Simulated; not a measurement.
# NdS3, a composed functional: a self-consistent calculation at fixed positions

Program: an electronic-structure code (development build), plane waves with its own PAW datasets. The system is an isolated atom, molecule or cluster in a periodic box.

## Input

Lengths are in Å, energies in eV and positions fractional. Keys for the starting density, mixing and convergence are left out.

```yaml
crystal:
  lattice:
    - [14.09138, 0.0, 0.0]
    - [0.0, 11.635033, 0.0]
    - [0.0, 0.0, 13.407301]
  atoms:
    - { symbol: Nd, position: [0.485599523, 0.501390772, 0.452533663] }
    - { symbol: S, position: [0.672694853, 0.529025976, 0.368067289] }
    - { symbol: S, position: [0.467701165, 0.396404654, 0.655994823] }
    - { symbol: S, position: [0.327305147, 0.603595346, 0.344005177] }
kpoints:
  mp_grid: { grid: [1, 1, 1], shift: [0.0, 0.0, 0.0] }
magnetization:
  spin_polarized: false
scf:
  occupations: { method: gaussian, width: 0.0588 }
hamiltonian:
  pseudopotentials: { kind: paw }
  xc: { exchange: r2scan, correlation: pbe }
basis:
  ecutwfc: 500
```

## Result

- Free energy: -10054.8264 eV per cell, -2513.7066 eV per atom (its zero depends on the PAW datasets)
- Energy extrapolated to zero smearing: -10054.8173 eV per cell
- Valence electrons: 32
- k-points at the start of the run: 1
- Spin: not polarised

Electrons near each atom are the smooth valence density's integral over a sphere (radii in Å: Nd 1.40, S 1.32). The spheres may overlap, only waves up to 11 Å⁻¹ are summed, and the values aren't ionic charges.

| Atom | Electrons |
|---|---|
| Nd 1 | 11.30 |
| S 2 | 4.97 |
| S 3 | 4.94 |
| S 4 | 4.96 |

Long-wave Fourier components of the smooth valence density, as its integral over the cell times exp(-iG·r), in electrons:

| h k l | d, Å | Re | Im |
|---|---|---|---|
| 1 0 0 | 14.091 | -24.1 | -2.33 |
| 0 0 1 | 13.407 | -22.8 | -8.13 |
| 0 1 0 | 11.635 | -27.7 | 1.21 |
| 1 0 1 | 9.713 | 18.2 | 4.15 |
| 1 0 -1 | 9.713 | 17.8 | -2.01 |
| 1 1 0 | 8.972 | 22.6 | 2.16 |
| 1 -1 0 | 8.972 | 19.7 | -0.10 |
| 0 1 1 | 8.787 | 26.8 | 6.83 |
| 0 1 -1 | 8.787 | 13.7 | -8.43 |
| 1 1 1 | 7.456 | -22.0 | -6.68 |
| 1 1 -1 | 7.456 | -11.7 | 4.81 |
| 1 -1 1 | 7.456 | -11.8 | -0.90 |
| 1 -1 -1 | 7.456 | -19.2 | 1.15 |
| 2 0 0 | 7.046 | 9.98 | 4.08 |

This state isn't known to be the ground state.
